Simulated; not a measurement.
# Cu2O2, PBE +U: a self-consistent calculation at fixed positions

Program: an electronic-structure code (development build), plane waves with its own PAW datasets. The cell is a known structure type with other elements put in, at an estimated volume. It was generated, and needn't be a real material.

## Input

Lengths are in Å, energies in eV and positions fractional. Keys for the starting density, mixing and convergence are left out.

```yaml
crystal:
  lattice:
    - [4.20336619, 2.1016831, 2.1016831]
    - [2.1016831, 4.20336619, 2.1016831]
    - [2.1016831, 2.1016831, 4.20336619]
  atoms:
    - { symbol: Cu, position: [0.0, 0.0, 0.0], spin: 1.0 }
    - { symbol: Cu, position: [0.5, 0.5, 0.5], spin: 1.0 }
    - { symbol: O, position: [0.25, 0.25, 0.25] }
    - { symbol: O, position: [0.75, 0.75, 0.75] }
kpoints:
  mp_grid: { grid: [7, 7, 7], shift: [0.5, 0.5, 0.5] }
magnetization:
  spin_polarized: true
scf:
  occupations: { method: fermi_dirac, width: 0.0771 }
hamiltonian:
  pseudopotentials: { kind: paw }
  xc: pbe
  hubbard:
    projectors: all-electron-ortho-atomic
    sites: [{ species: Cu, l: d, u_eff: 5.51 }]
basis:
  ecutwfc: 420
```

## Result

- Free energy: -14379.4378 eV per cell, -3594.8595 eV per atom (its zero depends on the PAW datasets)
- Energy extrapolated to zero smearing: -14379.4168 eV per cell
- Valence electrons: 50
- k-points at the start of the run: 44
- Spin: collinear
- Total spin moment of the cell: about 1.4 μB

Electrons near each atom are the smooth valence density's integral over a sphere (radii in Å: Cu 1.40, O 0.95). The spheres may overlap, only waves up to 11 Å⁻¹ are summed, and the values aren't ionic charges. The spin moments are the program's own, from other spheres that don't overlap.

| Atom | Electrons | Spin moment, μB |
|---|---|---|
| Cu 1 | 18.78 | 0.36 |
| Cu 2 | 18.78 | 0.36 |
| O 3 | 5.59 | 0.30 |
| O 4 | 5.59 | 0.30 |

Long-wave Fourier components of the smooth valence density, as its integral over the cell times exp(-iG·r), in electrons:

| h k l | d, Å | Re | Im |
|---|---|---|---|
| 2 2 2 | 2.427 | 18.6 | 0.00 |
| 0 1 1 | 2.427 | 18.6 | 0.00 |
| 1 0 1 | 2.427 | 18.6 | 0.00 |
| 1 1 0 | 2.427 | 18.6 | 0.00 |
| 2 1 1 | 2.102 | 30.1 | 0.00 |
| 1 1 2 | 2.102 | 30.1 | 0.00 |
| 1 2 1 | 2.102 | 30.1 | 0.00 |
| 3 2 3 | 1.486 | 20.6 | 0.00 |
| 3 3 2 | 1.486 | 20.6 | 0.00 |
| 2 3 3 | 1.486 | 20.6 | 0.00 |
| 0 1 -1 | 1.486 | 20.6 | 0.00 |
| 1 0 -1 | 1.486 | 20.6 | 0.00 |
| 1 -1 0 | 1.486 | 20.6 | 0.00 |
| 3 3 4 | 1.267 | 11.5 | 0.00 |

This state isn't known to be the ground state.
